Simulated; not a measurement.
# Eu2As2O8, a composed functional: a self-consistent calculation at fixed positions

Program: an electronic-structure code (development build), plane waves with its own PAW datasets. The cell is a known structure type with other elements put in, at an estimated volume. It was generated, and needn't be a real material.

## Input

Lengths are in Å, energies in eV and positions fractional. Keys for the starting density, mixing and convergence are left out.

```yaml
crystal:
  lattice:
    - [-3.658399, 3.658399, 3.276302]
    - [3.658399, -3.658399, 3.276302]
    - [3.658399, 3.658399, -3.276302]
  atoms:
    - { symbol: Eu, position: [0.875, 0.125, 0.75] }
    - { symbol: Eu, position: [0.125, 0.875, 0.25] }
    - { symbol: As, position: [0.625, 0.375, 0.25] }
    - { symbol: As, position: [0.375, 0.625, 0.75] }
    - { symbol: O, position: [0.6319, 0.199, 0.4329] }
    - { symbol: O, position: [0.199, 0.2661, 0.5671] }
    - { symbol: O, position: [0.2661, 0.199, 0.0671] }
    - { symbol: O, position: [0.199, 0.6319, 0.9329] }
    - { symbol: O, position: [0.3681, 0.801, 0.5671] }
    - { symbol: O, position: [0.801, 0.3681, 0.0671] }
    - { symbol: O, position: [0.7339, 0.801, 0.9329] }
    - { symbol: O, position: [0.801, 0.7339, 0.4329] }
kpoints:
  mp_grid: { grid: [4, 4, 4], shift: [0.0, 0.0, 0.0] }
magnetization:
  spin_polarized: false
scf:
  occupations: { method: fermi_dirac }
  lower_state_search: "off"
hamiltonian:
  pseudopotentials: { kind: paw }
  xc:
    exchange: { pbe: { weight: 1.0, kappa: 0.985, mu: 0.1004 } }
    correlation: pbe
basis:
  ecutwfc: 420
```

## Result

- Free energy: -31293.0492 eV per cell, -2607.7541 eV per atom (its zero depends on the PAW datasets)
- Energy extrapolated to zero smearing: -31292.1531 eV per cell
- Valence electrons: 112
- k-points at the start of the run: 13
- Spin: not polarised

Electrons near each atom are the smooth valence density's integral over a sphere (radii in Å: Eu 1.40, As 1.40, O 0.95). The spheres may overlap, only waves up to 11 Å⁻¹ are summed, and the values aren't ionic charges.

| Atom | Electrons |
|---|---|
| Eu 1 | 14.64 |
| Eu 2 | 14.64 |
| As 3 | 15.83 |
| As 4 | 15.83 |
| O 5 | 5.67 |
| O 6 | 5.67 |
| O 7 | 5.67 |
| O 8 | 5.67 |
| O 9 | 5.67 |
| O 10 | 5.67 |
| O 11 | 5.67 |
| O 12 | 5.67 |

Long-wave Fourier components of the smooth valence density, as its integral over the cell times exp(-iG·r), in electrons:

| h k l | d, Å | Re | Im |
|---|---|---|---|
| 0 1 0 | 4.881 | -0.49 | 0.00 |
| 0 1 -1 | 4.881 | 0.49 | 0.00 |
| 1 0 0 | 4.881 | -0.49 | 0.00 |
| 1 0 -1 | 4.881 | -0.49 | 0.00 |
| 1 -1 1 | 3.658 | -50.6 | 0.00 |
| 1 -1 -1 | 3.658 | 50.6 | 0.00 |
| 0 1 1 | 2.928 | -10.9 | 0.00 |
| 0 1 -2 | 2.928 | 10.9 | 0.00 |
| 1 0 1 | 2.928 | 10.9 | 0.00 |
| 1 0 -2 | 2.928 | 10.9 | 0.00 |
| 1 -2 0 | 2.928 | 10.9 | 0.00 |
| 1 -2 1 | 2.928 | 10.9 | 0.00 |
| 2 -1 0 | 2.928 | 10.9 | 0.00 |
| 2 -1 -1 | 2.928 | -10.9 | 0.00 |

This state isn't known to be the ground state.
